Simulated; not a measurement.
# Hg2Tl6, LDA: a self-consistent calculation at fixed positions

Program: an electronic-structure code (development build), plane waves with its own PAW datasets. The cell is a known structure type with other elements put in, then strained and with its atoms displaced. It was generated, and needn't be a real material.

## Input

Lengths are in Å, energies in eV and positions fractional. Keys for the starting density, mixing and convergence are left out.

```yaml
crystal:
  lattice:
    - [6.237292, 0.078858, -0.118822]
    - [0.078858, 6.335627, -0.156074]
    - [-0.118822, -0.156074, 6.412928]
  atoms:
    - { symbol: Hg, position: [0.979284, 0.007091, 0.98016] }
    - { symbol: Hg, position: [0.493715, 0.486362, 0.484868] }
    - { symbol: Tl, position: [0.26594, 0.993536, 0.497387] }
    - { symbol: Tl, position: [0.509421, 0.738183, 0.001389] }
    - { symbol: Tl, position: [0.740184, 0.986036, 0.519138] }
    - { symbol: Tl, position: [0.487366, 0.247376, 0.997164] }
    - { symbol: Tl, position: [0.995214, 0.492227, 0.731889] }
    - { symbol: Tl, position: [0.999891, 0.501999, 0.277998] }
kpoints:
  mp_grid: { grid: [3, 3, 3], shift: [0.0, 0.5, 0.5] }
magnetization:
  spin_polarized: false
scf:
  occupations: { method: fermi_dirac }
  lower_state_search: "off"
hamiltonian:
  pseudopotentials: { kind: paw }
  xc: lda
basis:
  ecutwfc: 420
```

## Result

- Free energy: -93923.4356 eV per cell, -11740.4295 eV per atom (its zero depends on the PAW datasets)
- Energy extrapolated to zero smearing: -93923.3709 eV per cell
- Valence electrons: 118
- k-points at the start of the run: 14
- Spin: not polarised

Electrons near each atom are the smooth valence density's integral over a sphere (radii in Å: Hg 1.40, Tl 1.40). The spheres may overlap, only waves up to 11 Å⁻¹ are summed, and the values aren't ionic charges.

| Atom | Electrons |
|---|---|
| Hg 1 | 18.48 |
| Hg 2 | 18.49 |
| Tl 3 | 11.22 |
| Tl 4 | 11.20 |
| Tl 5 | 11.23 |
| Tl 6 | 11.21 |
| Tl 7 | 11.22 |
| Tl 8 | 11.22 |

Long-wave Fourier components of the smooth valence density, as its integral over the cell times exp(-iG·r), in electrons:

| h k l | d, Å | Re | Im |
|---|---|---|---|
| 0 0 1 | 6.404 | -3.17 | 1.87 |
| 0 1 0 | 6.329 | -0.61 | -1.33 |
| 1 0 0 | 6.233 | -1.86 | 1.76 |
| 0 1 -1 | 4.614 | 14.4 | -5.02 |
| 1 0 -1 | 4.551 | 13.3 | -0.94 |
| 1 1 0 | 4.494 | 10.0 | 2.60 |
| 0 1 1 | 4.397 | 15.6 | 3.82 |
| 1 -1 0 | 4.389 | 13.4 | 2.10 |
| 1 0 1 | 4.387 | 9.54 | 5.87 |
| 1 1 -1 | 3.788 | 4.13 | -0.65 |
| 1 -1 1 | 3.633 | 3.14 | 3.43 |
| 1 -1 -1 | 3.607 | 6.18 | 2.67 |
| 1 1 1 | 3.578 | 2.82 | -0.18 |
| 0 0 2 | 3.202 | 40.9 | 5.23 |

This state isn't known to be the ground state.
